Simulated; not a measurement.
# Hg2S2Ce2, r2SCAN: a self-consistent calculation at fixed positions

Program: an electronic-structure code (development build), plane waves with its own PAW datasets. The cell is a known structure type with other elements put in, at an estimated volume. It was generated, and needn't be a real material.

## Input

Lengths are in Å, energies in eV and positions fractional. Keys for the starting density, mixing and convergence are left out.

```yaml
crystal:
  lattice:
    - [4.308903, 0.0, 0.0]
    - [0.0, 4.308903, 0.0]
    - [0.0, 0.0, 7.499372]
  atoms:
    - { symbol: Hg, position: [0.75, 0.25, 0.0] }
    - { symbol: Hg, position: [0.25, 0.75, 0.0] }
    - { symbol: S, position: [0.25, 0.25, 0.648] }
    - { symbol: S, position: [0.75, 0.75, 0.352] }
    - { symbol: Ce, position: [0.25, 0.25, 0.2316] }
    - { symbol: Ce, position: [0.75, 0.75, 0.7684] }
kpoints:
  mp_grid: { grid: [4, 4, 3], shift: [0.5, 0.5, 0.5] }
magnetization:
  spin_polarized: false
scf:
  occupations: { method: fermi_dirac, width: 0.0736 }
  lower_state_search: standard
hamiltonian:
  pseudopotentials: { kind: paw }
  xc: r2scan
basis:
  ecutwfc: 500
```

## Result

- Free energy: -42650.0655 eV per cell, -7108.3442 eV per atom (its zero depends on the PAW datasets)
- Energy extrapolated to zero smearing: -42649.9703 eV per cell
- Valence electrons: 76
- k-points at the start of the run: 6
- Spin: not polarised

Electrons near each atom are the smooth valence density's integral over a sphere (radii in Å: Hg 1.40, S 1.32, Ce 1.40). The spheres may overlap, only waves up to 11 Å⁻¹ are summed, and the values aren't ionic charges.

| Atom | Electrons |
|---|---|
| Hg 1 | 19.01 |
| Hg 2 | 19.01 |
| S 3 | 5.23 |
| S 4 | 5.23 |
| Ce 5 | 9.43 |
| Ce 6 | 9.43 |

Long-wave Fourier components of the smooth valence density, as its integral over the cell times exp(-iG·r), in electrons:

| h k l | d, Å | Re | Im |
|---|---|---|---|
| 0 0 1 | 7.499 | 32.7 | 0.00 |
| 0 0 2 | 3.750 | 15.2 | 0.00 |
| 0 1 1 | 3.736 | -6.47 | 0.00 |
| 0 1 -1 | 3.736 | 6.47 | 0.00 |
| 1 0 1 | 3.736 | -6.47 | 0.00 |
| 1 0 -1 | 3.736 | 6.47 | 0.00 |
| 1 1 0 | 3.047 | 10.5 | 0.00 |
| 1 -1 0 | 3.047 | -10.5 | 0.00 |
| 0 1 2 | 2.829 | -6.59 | 0.00 |
| 0 1 -2 | 2.829 | 6.59 | 0.00 |
| 1 0 2 | 2.829 | -6.59 | 0.00 |
| 1 0 -2 | 2.829 | 6.59 | 0.00 |
| 1 1 1 | 2.823 | 25.5 | 0.00 |
| 1 1 -1 | 2.823 | 25.5 | 0.00 |

This state isn't known to be the ground state.
